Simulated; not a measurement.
# Zr4O12Ba4, PBE +U: a self-consistent calculation at fixed positions

Program: an electronic-structure code (development build), plane waves with its own PAW datasets. The cell is a crystal's, with a point defect. It was generated, and needn't be a real material.

## Input

Lengths are in Å, energies in eV and positions fractional. Keys for the starting density, mixing and convergence are left out.

```yaml
crystal:
  lattice:
    - [4.15750839, 4.15750839, 0.0]
    - [-4.15750839, 4.15750839, 0.0]
    - [0.0, 0.0, 8.31501679]
  atoms:
    - { symbol: Zr, position: [0.0, 0.0, 0.0] }
    - { symbol: Zr, position: [0.0, 0.0, 0.5] }
    - { symbol: Zr, position: [0.5, 0.5, 0.010206677] }
    - { symbol: Zr, position: [0.5, 0.5, 0.489793323] }
    - { symbol: O, position: [0.25, 0.75, 0.0] }
    - { symbol: O, position: [0.25, 0.75, 0.5] }
    - { symbol: O, position: [0.75, 0.25, 0.0] }
    - { symbol: O, position: [0.75, 0.25, 0.5] }
    - { symbol: O, position: [0.25, 0.25, 0.0] }
    - { symbol: O, position: [0.25, 0.25, 0.5] }
    - { symbol: O, position: [0.75, 0.75, 0.0] }
    - { symbol: O, position: [0.75, 0.75, 0.5] }
    - { symbol: O, position: [0.0, 0.0, 0.25] }
    - { symbol: O, position: [0.0, 0.0, 0.75] }
    - { symbol: O, position: [0.5, 0.5, 0.25] }
    - { symbol: O, position: [0.5, 0.5, 0.75], spin: 1.0 }
    - { symbol: Ba, position: [0.5, 0.0, 0.25] }
    - { symbol: Ba, position: [0.5, 0.0, 0.75] }
    - { symbol: Ba, position: [0.0, 0.5, 0.25] }
    - { symbol: Ba, position: [0.0, 0.5, 0.75] }
kpoints:
  mp_grid: { grid: [3, 3, 2], shift: [0.5, 0.5, 0.0] }
magnetization:
  spin_polarized: true
scf:
  occupations: { method: fermi_dirac }
hamiltonian:
  pseudopotentials: { kind: paw }
  xc: pbe
  hubbard:
    projectors: all-electron-ortho-atomic
    sites: [{ species: O, l: p, u_eff: 7.11 }]
basis:
  ecutwfc: 420
total_charge: 1
```

## Result

- Free energy: -47358.0239 eV per cell, -2367.9012 eV per atom (its zero depends on the PAW datasets)
- Energy extrapolated to zero smearing: -47358.0239 eV per cell
- Valence electrons: 159
- k-points at the start of the run: 10 (the crystal's symmetry wasn't imposed)
- Spin: collinear
- Total spin moment of the cell: about 1.0 μB

Electrons near each atom are the smooth valence density's integral over a sphere (radii in Å: Zr 1.40, O 0.95, Ba 1.40). The spheres may overlap, only waves up to 11 Å⁻¹ are summed, and the values aren't ionic charges. The spin moments are the program's own, from other spheres that don't overlap.

| Atom | Electrons | Spin moment, μB |
|---|---|---|
| Zr 1 | 10.34 | 0.00 |
| Zr 2 | 10.34 | 0.00 |
| Zr 3 | 10.39 | -0.01 |
| Zr 4 | 10.39 | -0.01 |
| O 5 | 5.83 | 0.00 |
| O 6 | 5.83 | 0.00 |
| O 7 | 5.83 | 0.00 |
| O 8 | 5.83 | 0.00 |
| O 9 | 5.83 | 0.02 |
| O 10 | 5.83 | 0.02 |
| O 11 | 5.83 | 0.02 |
| O 12 | 5.83 | 0.02 |
| O 13 | 5.83 | 0.00 |
| O 14 | 5.83 | 0.00 |
| O 15 | 5.89 | 0.00 |
| O 16 | 5.56 | 0.80 |
| Ba 17 | 7.34 | 0.00 |
| Ba 18 | 7.34 | 0.00 |
| Ba 19 | 7.34 | 0.00 |
| Ba 20 | 7.34 | 0.00 |

Long-wave Fourier components of the smooth valence density, as its integral over the cell times exp(-iG·r), in electrons:

| h k l | d, Å | Re | Im |
|---|---|---|---|
| 0 0 1 | 8.315 | 0.00 | -1.54 |
| 0 1 0 | 5.880 | 0.31 | 0.00 |
| 1 0 0 | 5.880 | 0.31 | 0.00 |
| 0 1 1 | 4.801 | 0.00 | 1.35 |
| 0 1 -1 | 4.801 | 0.00 | -1.35 |
| 1 0 1 | 4.801 | 0.00 | 1.35 |
| 1 0 -1 | 4.801 | 0.00 | -1.35 |
| 0 0 2 | 4.157 | 31.0 | 0.00 |
| 1 1 0 | 4.157 | 30.5 | 0.00 |
| 1 -1 0 | 4.157 | 30.3 | 0.00 |
| 1 1 1 | 3.719 | 0.00 | -1.08 |
| 1 1 -1 | 3.719 | 0.00 | 1.08 |
| 1 -1 1 | 3.719 | 0.00 | -1.20 |
| 1 -1 -1 | 3.719 | 0.00 | 1.20 |

This state isn't known to be the ground state.
